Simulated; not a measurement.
# Au4Pb2B4, r2SCAN: a self-consistent calculation at fixed positions

Program: an electronic-structure code (development build), plane waves with its own PAW datasets. The cell is a known structure type with other elements put in, then strained and with its atoms displaced. It was generated, and needn't be a real material.

## Input

Lengths are in Å, energies in eV and positions fractional. Keys for the starting density, mixing and convergence are left out.

```yaml
crystal:
  lattice:
    - [2.989272, -0.026549, 0.06569]
    - [1.541278, -5.31085, 0.086571]
    - [-0.227703, 0.106005, -10.120026]
  atoms:
    - { symbol: Au, position: [0.212991, 0.579898, 0.731426] }
    - { symbol: Au, position: [0.808169, 0.432588, 0.260239] }
    - { symbol: Au, position: [0.988176, 0.029385, 0.987353] }
    - { symbol: Au, position: [0.97714, 0.987369, 0.488914] }
    - { symbol: Pb, position: [0.42398, 0.054589, 0.734136] }
    - { symbol: Pb, position: [0.527526, 0.913678, 0.236567] }
    - { symbol: B, position: [0.15553, 0.584985, 0.961219] }
    - { symbol: B, position: [0.809569, 0.431279, 0.430371] }
    - { symbol: B, position: [0.798774, 0.36749, 0.04079] }
    - { symbol: B, position: [0.277896, 0.601369, 0.547268] }
kpoints:
  mp_grid: { grid: [6, 4, 2], shift: [0.0, 0.5, 0.5] }
magnetization:
  spin_polarized: false
scf:
  occupations: { method: cold, width: 0.0692 }
  lower_state_search: "off"
hamiltonian:
  pseudopotentials: { kind: paw }
  xc: r2scan
basis:
  ecutwfc: 500
```

## Result

- Free energy: -77111.3213 eV per cell, -7711.1321 eV per atom (its zero depends on the PAW datasets)
- Energy extrapolated to zero smearing: -77111.3214 eV per cell
- Valence electrons: 116
- k-points at the start of the run: 24
- Spin: not polarised

Electrons near each atom are the smooth valence density's integral over a sphere (radii in Å: Au 1.40, Pb 1.40, B 1.15). The spheres may overlap, only waves up to 11 Å⁻¹ are summed, and the values aren't ionic charges.

| Atom | Electrons |
|---|---|
| Au 1 | 18.22 |
| Au 2 | 18.47 |
| Au 3 | 18.21 |
| Au 4 | 18.02 |
| Pb 5 | 12.16 |
| Pb 6 | 12.18 |
| B 7 | 2.43 |
| B 8 | 3.38 |
| B 9 | 3.05 |
| B 10 | 2.98 |

Long-wave Fourier components of the smooth valence density, as its integral over the cell times exp(-iG·r), in electrons:

| h k l | d, Å | Re | Im |
|---|---|---|---|
| 0 0 1 | 10.111 | -3.27 | -0.32 |
| 0 1 0 | 5.296 | 15.5 | 1.30 |
| 0 0 2 | 5.056 | -13.8 | -0.49 |
| 0 1 -1 | 4.731 | 8.15 | -6.45 |
| 0 1 1 | 4.653 | -3.60 | -2.75 |
| 0 1 -2 | 3.694 | 27.6 | -5.49 |
| 0 1 2 | 3.621 | 32.8 | -2.13 |
| 0 0 3 | 3.370 | 8.17 | 0.64 |
| 1 1 0 | 2.888 | 13.6 | -2.96 |
| 0 1 -3 | 2.870 | -8.11 | -3.31 |
| 1 0 0 | 2.862 | 16.8 | 0.08 |
| 0 1 3 | 2.818 | -3.30 | -4.89 |
| 1 1 -1 | 2.812 | 23.6 | -5.98 |
| 1 0 -1 | 2.781 | -26.0 | 1.35 |

This state isn't known to be the ground state.
